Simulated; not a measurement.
# PAu, LDA: a self-consistent calculation at fixed positions

Program: an electronic-structure code (development build), plane waves with its own PAW datasets. The system is an isolated atom, molecule or cluster in a periodic box.

## Input

Lengths are in Å, energies in eV and positions fractional. Keys for the starting density, mixing and convergence are left out.

```yaml
crystal:
  lattice:
    - [12.032121, 0.0, 0.0]
    - [0.0, 10.326121, 0.0]
    - [0.0, 0.0, 10.978809]
  atoms:
    - { symbol: P, position: [0.687501, 0.682047, 0.810864] }
    - { symbol: Au, position: [0.571828, 0.599748, 0.962329] }
kpoints:
  mp_grid: { grid: [1, 1, 1], shift: [0.0, 0.0, 0.0] }
magnetization:
  spin_polarized: false
scf:
  occupations: { method: fermi_dirac }
  lower_state_search: "off"
hamiltonian:
  pseudopotentials: { kind: paw }
  xc: lda
basis:
  ecutwfc: 420
```

## Result

- Free energy: -13585.1427 eV per cell, -6792.5714 eV per atom (its zero depends on the PAW datasets)
- Energy extrapolated to zero smearing: -13585.0041 eV per cell
- Valence electrons: 24
- k-points at the start of the run: 1
- Spin: not polarised

Electrons near each atom are the smooth valence density's integral over a sphere (radii in Å: P 1.39, Au 1.40). The spheres may overlap, only waves up to 11 Å⁻¹ are summed, and the values aren't ionic charges.

| Atom | Electrons |
|---|---|
| P 1 | 3.98 |
| Au 2 | 17.70 |

Long-wave Fourier components of the smooth valence density, as its integral over the cell times exp(-iG·r), in electrons:

| h k l | d, Å | Re | Im |
|---|---|---|---|
| 1 0 0 | 12.032 | -18.3 | 12.4 |
| 0 0 1 | 10.979 | 19.4 | 8.62 |
| 0 1 0 | 10.326 | -16.5 | 14.8 |
| 1 0 1 | 8.110 | -21.5 | 3.69 |
| 1 0 -1 | 8.110 | -10.5 | 14.4 |
| 1 1 0 | 7.836 | 5.35 | -18.6 |
| 1 -1 0 | 7.836 | 21.5 | 2.90 |
| 0 1 1 | 7.522 | -20.3 | 6.41 |
| 0 1 -1 | 7.522 | -8.39 | 16.4 |
| 1 1 1 | 6.378 | 12.9 | -16.1 |
| 1 1 -1 | 6.378 | 0.48 | -15.1 |
| 1 -1 1 | 6.378 | 17.0 | 10.4 |
| 1 -1 -1 | 6.378 | 18.2 | -4.77 |
| 2 0 0 | 6.016 | 7.58 | -15.8 |

This state isn't known to be the ground state.
